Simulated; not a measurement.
# Cd2Ti4S8, a composed functional: a self-consistent calculation at fixed positions

Program: an electronic-structure code (development build), plane waves with its own PAW datasets. The cell is a known structure type with other elements put in, then strained and with its atoms displaced. It was generated, and needn't be a real material.

## Input

Lengths are in Å, energies in eV and positions fractional. Keys for the starting density, mixing and convergence are left out.

```yaml
crystal:
  lattice:
    - [0.117024, 5.026288, 5.060965]
    - [5.210549, -0.022264, 5.200253]
    - [5.156336, 5.111364, 0.031949]
  atoms:
    - { symbol: Cd, position: [0.995738, 0.994414, 0.999745] }
    - { symbol: Cd, position: [0.250083, 0.2516, 0.248819] }
    - { symbol: Ti, position: [0.614965, 0.623523, 0.639251] }
    - { symbol: Ti, position: [0.128784, 0.63109, 0.620808] }
    - { symbol: Ti, position: [0.637376, 0.622669, 0.119048] }
    - { symbol: Ti, position: [0.633848, 0.127016, 0.629276] }
    - { symbol: S, position: [0.387908, 0.383593, 0.385712] }
    - { symbol: S, position: [0.407046, 0.866415, 0.861803] }
    - { symbol: S, position: [0.383038, 0.379152, 0.848398] }
    - { symbol: S, position: [0.853415, 0.418302, 0.863939] }
    - { symbol: S, position: [0.839762, 0.380871, 0.388586] }
    - { symbol: S, position: [0.871962, 0.864082, 0.862883] }
    - { symbol: S, position: [0.393595, 0.84026, 0.393093] }
    - { symbol: S, position: [0.864644, 0.855747, 0.411011] }
kpoints:
  mp_grid: { grid: [3, 3, 3], shift: [0.5, 0.5, 0.5] }
magnetization:
  spin_polarized: false
scf:
  occupations: { method: fermi_dirac }
  lower_state_search: "off"
hamiltonian:
  pseudopotentials: { kind: paw }
  xc: { exchange: { slater: 0.33, b88: 0.67 }, correlation: pbe }
basis:
  ecutwfc: 420
```

## Result

- Free energy: -33446.4270 eV per cell, -2389.0305 eV per atom (its zero depends on the PAW datasets)
- Energy extrapolated to zero smearing: -33446.2530 eV per cell
- Valence electrons: 136
- k-points at the start of the run: 14
- Spin: not polarised

Electrons near each atom are the smooth valence density's integral over a sphere (radii in Å: Cd 1.40, Ti 1.40, S 1.32). The spheres may overlap, only waves up to 11 Å⁻¹ are summed, and the values aren't ionic charges.

| Atom | Electrons |
|---|---|
| Cd 1 | 19.00 |
| Cd 2 | 19.01 |
| Ti 3 | 11.12 |
| Ti 4 | 11.06 |
| Ti 5 | 11.05 |
| Ti 6 | 11.06 |
| S 7 | 5.45 |
| S 8 | 5.50 |
| S 9 | 5.53 |
| S 10 | 5.50 |
| S 11 | 5.53 |
| S 12 | 5.56 |
| S 13 | 5.48 |
| S 14 | 5.47 |

Long-wave Fourier components of the smooth valence density, as its integral over the cell times exp(-iG·r), in electrons:

| h k l | d, Å | Re | Im |
|---|---|---|---|
| 0 1 0 | 5.978 | 0.15 | 0.34 |
| 1 1 1 | 5.943 | -0.17 | 2.93 |
| 0 0 1 | 5.896 | 1.30 | 0.77 |
| 1 0 0 | 5.765 | 0.56 | 0.50 |
| 0 1 1 | 5.122 | -1.50 | 0.69 |
| 1 1 0 | 5.112 | 1.06 | 1.29 |
| 1 0 1 | 5.079 | -0.47 | 0.29 |
| 1 2 1 | 3.681 | 30.5 | 2.79 |
| 0 1 -1 | 3.642 | 30.5 | 0.19 |
| 1 1 2 | 3.630 | 30.2 | 0.55 |
| 1 -1 0 | 3.584 | 30.3 | -0.85 |
| 2 1 1 | 3.565 | 29.8 | -0.52 |
| 1 0 -1 | 3.559 | 30.0 | 2.30 |
| 1 2 0 | 3.125 | 23.9 | 25.3 |

This state isn't known to be the ground state.
